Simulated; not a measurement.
# Os4Ga8, a composed functional: a self-consistent calculation at fixed positions

Program: an electronic-structure code (development build), plane waves with its own PAW datasets. The cell is a slab in vacuum. It was generated, and needn't be a real material.

## Input

Lengths are in Å, energies in eV and positions fractional. Keys for the starting density, mixing and convergence are left out.

```yaml
crystal:
  lattice:
    - [3.605472, 0.0, 0.0]
    - [-0.019972, -5.086838, 0.0]
    - [0.0, 0.0, 24.102333]
  atoms:
    - { symbol: Os, position: [0.999958, 0.889327, 0.061276] }
    - { symbol: Os, position: [0.026566, 0.783038, 0.296919] }
    - { symbol: Os, position: [0.557033, 0.154387, 0.185532] }
    - { symbol: Os, position: [0.495561, 0.083456, 0.424716] }
    - { symbol: Ga, position: [0.026421, 0.32911, 0.483694] }
    - { symbol: Ga, position: [0.951868, 0.370849, 0.247702] }
    - { symbol: Ga, position: [0.986472, 0.387277, 0.104116] }
    - { symbol: Ga, position: [0.011058, 0.41849, 0.344303] }
    - { symbol: Ga, position: [0.502297, 0.626778, 0.144351] }
    - { symbol: Ga, position: [0.461399, 0.618152, 0.372165] }
    - { symbol: Ga, position: [0.562056, 0.617242, 0.22498] }
    - { symbol: Ga, position: [0.499744, 0.664462, 0.471002] }
kpoints:
  mp_grid: { grid: [5, 4, 1], shift: [0.0, 0.0, 0.0] }
magnetization:
  spin_polarized: false
scf:
  occupations: { method: fermi_dirac, width: 0.1336 }
  lower_state_search: "off"
hamiltonian:
  pseudopotentials: { kind: paw }
  xc: { exchange: { b88: 0.81, slater: 0.19 }, correlation: pbe }
basis:
  ecutwfc: 420
```

## Result

- Free energy: -75535.4348 eV per cell, -6294.6196 eV per atom (its zero depends on the PAW datasets)
- Energy extrapolated to zero smearing: -75535.1632 eV per cell
- Valence electrons: 168
- k-points at the start of the run: 11
- Spin: not polarised

Electrons near each atom are the smooth valence density's integral over a sphere (radii in Å: Os 1.40, Ga 1.40). The spheres may overlap, only waves up to 11 Å⁻¹ are summed, and the values aren't ionic charges.

| Atom | Electrons |
|---|---|
| Os 1 | 14.23 |
| Os 2 | 14.91 |
| Os 3 | 14.64 |
| Os 4 | 14.62 |
| Ga 5 | 12.05 |
| Ga 6 | 13.02 |
| Ga 7 | 12.10 |
| Ga 8 | 12.96 |
| Ga 9 | 12.71 |
| Ga 10 | 12.73 |
| Ga 11 | 13.28 |
| Ga 12 | 12.21 |

Long-wave Fourier components of the smooth valence density, as its integral over the cell times exp(-iG·r), in electrons:

| h k l | d, Å | Re | Im |
|---|---|---|---|
| 0 0 1 | 24.102 | -19.1 | -110 |
| 0 0 2 | 12.051 | -8.78 | 1.89 |
| 0 0 3 | 8.034 | -21.6 | -27.5 |
| 0 0 4 | 6.026 | 0.74 | 11.0 |
| 0 1 0 | 5.087 | -30.2 | 5.83 |
| 0 1 1 | 4.977 | 15.5 | 28.4 |
| 0 1 -1 | 4.977 | 5.04 | -20.8 |
| 0 0 5 | 4.821 | -12.3 | -17.9 |
| 0 1 2 | 4.686 | 10.0 | -6.02 |
| 0 1 -2 | 4.686 | 19.4 | 0.72 |
| 0 1 3 | 4.298 | 6.64 | 9.29 |
| 0 1 -3 | 4.298 | 5.07 | 23.7 |
| 0 0 6 | 4.017 | -0.81 | 5.37 |
| 0 1 4 | 3.887 | 19.5 | 0.98 |

This state isn't known to be the ground state.
